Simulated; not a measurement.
# Sc5Pd4Si6, r2SCAN: a self-consistent calculation at fixed positions

Program: an electronic-structure code (development build), plane waves with its own PAW datasets. The cell is strained, with displaced atoms. It was generated, and needn't be a real material.

## Input

Lengths are in Å, energies in eV and positions fractional. Keys for the starting density, mixing and convergence are left out.

```yaml
crystal:
  lattice:
    - [-1.93132, 4.742405, 6.488123]
    - [3.917131, 0.001124, 0.01566]
    - [1.933993, 4.640109, -6.413775]
  atoms:
    - { symbol: Sc, position: [0.999907, 0.988791, 0.999124] }
    - { symbol: Sc, position: [0.272456, 0.271838, 0.725571] }
    - { symbol: Sc, position: [0.719801, 0.716561, 0.273269] }
    - { symbol: Sc, position: [0.666138, 0.501595, 0.667951] }
    - { symbol: Sc, position: [0.329861, 0.502473, 0.333656] }
    - { symbol: Pd, position: [0.438951, 0.157184, 0.096933] }
    - { symbol: Pd, position: [0.898171, 0.166738, 0.559073] }
    - { symbol: Pd, position: [0.565456, 0.822886, 0.903595] }
    - { symbol: Pd, position: [0.096531, 0.829186, 0.435128] }
    - { symbol: Si, position: [0.731875, 0.356107, 0.028329] }
    - { symbol: Si, position: [0.97589, 0.353439, 0.264736] }
    - { symbol: Si, position: [0.268737, 0.637316, 0.97941] }
    - { symbol: Si, position: [0.024273, 0.642484, 0.729243] }
    - { symbol: Si, position: [0.410238, 0.914537, 0.581947] }
    - { symbol: Si, position: [0.588317, 0.097396, 0.415823] }
kpoints:
  mp_grid: { grid: [3, 5, 3], shift: [0.0, 0.5, 0.0] }
magnetization:
  spin_polarized: false
scf:
  occupations: { method: fermi_dirac }
  lower_state_search: "off"
hamiltonian:
  pseudopotentials: { kind: paw }
  xc: r2scan
basis:
  ecutwfc: 500
```

## Result

- Free energy: -42494.9718 eV per cell, -2832.9981 eV per atom (its zero depends on the PAW datasets)
- Energy extrapolated to zero smearing: -42494.9066 eV per cell
- Valence electrons: 151
- k-points at the start of the run: 23
- Spin: not polarised

Electrons near each atom are the smooth valence density's integral over a sphere (radii in Å: Sc 1.40, Pd 1.40, Si 1.40). The spheres may overlap, only waves up to 11 Å⁻¹ are summed, and the values aren't ionic charges.

| Atom | Electrons |
|---|---|
| Sc 1 | 9.41 |
| Sc 2 | 9.72 |
| Sc 3 | 9.75 |
| Sc 4 | 9.67 |
| Sc 5 | 9.69 |
| Pd 6 | 17.68 |
| Pd 7 | 17.67 |
| Pd 8 | 17.66 |
| Pd 9 | 17.67 |
| Si 10 | 3.84 |
| Si 11 | 3.81 |
| Si 12 | 3.77 |
| Si 13 | 3.77 |
| Si 14 | 3.96 |
| Si 15 | 4.00 |

Long-wave Fourier components of the smooth valence density, as its integral over the cell times exp(-iG·r), in electrons:

| h k l | d, Å | Re | Im |
|---|---|---|---|
| 1 0 0 | 7.649 | -6.68 | 0.66 |
| 0 0 1 | 7.534 | -6.36 | -0.73 |
| 1 0 -1 | 6.458 | -24.6 | 0.14 |
| 1 0 1 | 4.691 | -36.1 | -0.04 |
| 2 0 -1 | 3.937 | 8.82 | -0.09 |
| 1 0 -2 | 3.890 | 7.53 | -0.17 |
| 2 0 0 | 3.824 | 14.8 | -1.10 |
| 0 0 2 | 3.767 | 16.0 | 0.45 |
| 0 1 0 | 3.757 | 15.0 | 1.45 |
| 1 -1 -1 | 3.740 | 14.8 | -1.94 |
| 0 1 1 | 3.615 | 15.2 | 0.82 |
| 1 -1 0 | 3.614 | 14.5 | -0.32 |
| 2 0 -2 | 3.229 | 3.37 | 1.15 |
| 1 1 0 | 3.173 | 3.13 | -0.53 |

This state isn't known to be the ground state.
